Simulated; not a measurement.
# LaAs3Mn, PBE: a self-consistent calculation at fixed positions

Program: an electronic-structure code (development build), plane waves with its own PAW datasets. The cell is a known structure type with other elements put in, at an estimated volume. It was generated, and needn't be a real material.

## Input

Lengths are in Å, energies in eV and positions fractional. Keys for the starting density, mixing and convergence are left out.

```yaml
crystal:
  lattice:
    - [4.573902, 0.0, 0.0]
    - [0.0, 4.573902, 0.0]
    - [0.0, 0.0, 4.573902]
  atoms:
    - { symbol: La, position: [0.0, 0.0, 0.0] }
    - { symbol: As, position: [0.5, 0.5, 0.0] }
    - { symbol: As, position: [0.0, 0.5, 0.5] }
    - { symbol: As, position: [0.5, 0.0, 0.5] }
    - { symbol: Mn, position: [0.5, 0.5, 0.5] }
kpoints:
  mp_grid: { grid: [4, 4, 4], shift: [0.5, 0.5, 0.5] }
magnetization:
  spin_polarized: false
scf:
  occupations: { method: fermi_dirac }
  lower_state_search: "off"
hamiltonian:
  pseudopotentials: { kind: paw }
  xc: pbe
basis:
  ecutwfc: 420
```

## Result

- Free energy: -24718.7504 eV per cell, -4943.7501 eV per atom (its zero depends on the PAW datasets)
- Energy extrapolated to zero smearing: -24718.6407 eV per cell
- Valence electrons: 71
- k-points at the start of the run: 4
- Spin: not polarised

Electrons near each atom are the smooth valence density's integral over a sphere (radii in Å: La 1.40, As 1.40, Mn 1.40). The spheres may overlap, only waves up to 11 Å⁻¹ are summed, and the values aren't ionic charges.

| Atom | Electrons |
|---|---|
| La 1 | 8.23 |
| As 2 | 14.27 |
| As 3 | 14.27 |
| As 4 | 14.27 |
| Mn 5 | 15.43 |

Long-wave Fourier components of the smooth valence density, as its integral over the cell times exp(-iG·r), in electrons:

| h k l | d, Å | Re | Im |
|---|---|---|---|
| 0 0 1 | 4.574 | -18.3 | 0.00 |
| 0 1 0 | 4.574 | -18.3 | 0.00 |
| 1 0 0 | 4.574 | -18.3 | 0.00 |
| 0 1 1 | 3.234 | 4.86 | 0.00 |
| 0 1 -1 | 3.234 | 4.86 | 0.00 |
| 1 0 1 | 3.234 | 4.86 | 0.00 |
| 1 0 -1 | 3.234 | 4.86 | 0.00 |
| 1 1 0 | 3.234 | 4.86 | 0.00 |
| 1 -1 0 | 3.234 | 4.86 | 0.00 |
| 1 1 1 | 2.641 | 21.0 | 0.00 |
| 1 1 -1 | 2.641 | 21.0 | 0.00 |
| 1 -1 1 | 2.641 | 21.0 | 0.00 |
| 1 -1 -1 | 2.641 | 21.0 | 0.00 |
| 0 0 2 | 2.287 | 35.1 | 0.00 |

This state isn't known to be the ground state.
